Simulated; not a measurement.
# K4Ag2Sb2, PBE: a self-consistent calculation at fixed positions

Program: an electronic-structure code (development build), plane waves with its own PAW datasets. The cell matches entry 7209345 of the Crystallography Open Database, at 1.006 times its volume per atom.

## Input

Lengths are in Å, energies in eV and positions fractional. Keys for the starting density, mixing and convergence are left out.

```yaml
crystal:
  lattice:
    - [5.230754, 4.15354, 0.0]
    - [5.230754, -4.15354, 0.0]
    - [0.0, 0.0, -6.292938]
  atoms:
    - { symbol: K, position: [0.6822, 0.9744, 0.76] }
    - { symbol: K, position: [0.3178, 0.0256, 0.26] }
    - { symbol: K, position: [0.9744, 0.6822, 0.24] }
    - { symbol: K, position: [0.0256, 0.3178, 0.74] }
    - { symbol: Ag, position: [0.5023, 0.5023, 0.0] }
    - { symbol: Ag, position: [0.4977, 0.4977, 0.5] }
    - { symbol: Sb, position: [0.237, 0.763, 0.75] }
    - { symbol: Sb, position: [0.763, 0.237, 0.25] }
kpoints:
  mp_grid: { grid: [3, 3, 3], shift: [0.5, 0.5, 0.5] }
magnetization:
  spin_polarized: false
scf:
  occupations: { method: fermi_dirac }
  lower_state_search: "off"
hamiltonian:
  pseudopotentials: { kind: paw }
  xc: pbe
basis:
  ecutwfc: 420
```

## Result

- Free energy: -34304.5519 eV per cell, -4288.0690 eV per atom (its zero depends on the PAW datasets)
- Energy extrapolated to zero smearing: -34304.5518 eV per cell
- Valence electrons: 104
- k-points at the start of the run: 8
- Spin: not polarised

Electrons near each atom are the smooth valence density's integral over a sphere (radii in Å: K 1.40, Ag 1.40, Sb 1.40). The spheres may overlap, only waves up to 11 Å⁻¹ are summed, and the values aren't ionic charges.

| Atom | Electrons |
|---|---|
| K 1 | 7.83 |
| K 2 | 7.83 |
| K 3 | 7.83 |
| K 4 | 7.83 |
| Ag 5 | 18.05 |
| Ag 6 | 18.05 |
| Sb 7 | 13.18 |
| Sb 8 | 13.18 |

Long-wave Fourier components of the smooth valence density, as the integral over the cell of the density times exp(-iG·r), in electrons:

| h k l | d, Å | Re | Im |
|---|---|---|---|
| 0 1 0 | 6.505 | -23.6 | 0.00 |
| 1 0 0 | 6.505 | -23.6 | 0.00 |
| 1 1 0 | 5.231 | 42.2 | 0.00 |
| 0 1 1 | 4.523 | -13.5 | 1.35 |
| 0 1 -1 | 4.523 | 13.5 | 1.35 |
| 1 0 1 | 4.523 | 13.5 | 1.35 |
| 1 0 -1 | 4.523 | -13.5 | 1.35 |
| 1 -1 0 | 4.154 | 1.42 | 0.00 |
| 1 1 1 | 4.023 | 0.00 | 0.44 |
| 1 1 -1 | 4.023 | 0.00 | 0.44 |
| 1 -1 1 | 3.466 | -18.5 | 0.00 |
| 1 -1 -1 | 3.466 | 18.5 | 0.00 |
| 0 2 0 | 3.253 | 11.2 | 0.00 |
| 2 0 0 | 3.253 | 11.2 | 0.00 |

This state isn't known to be the ground state.
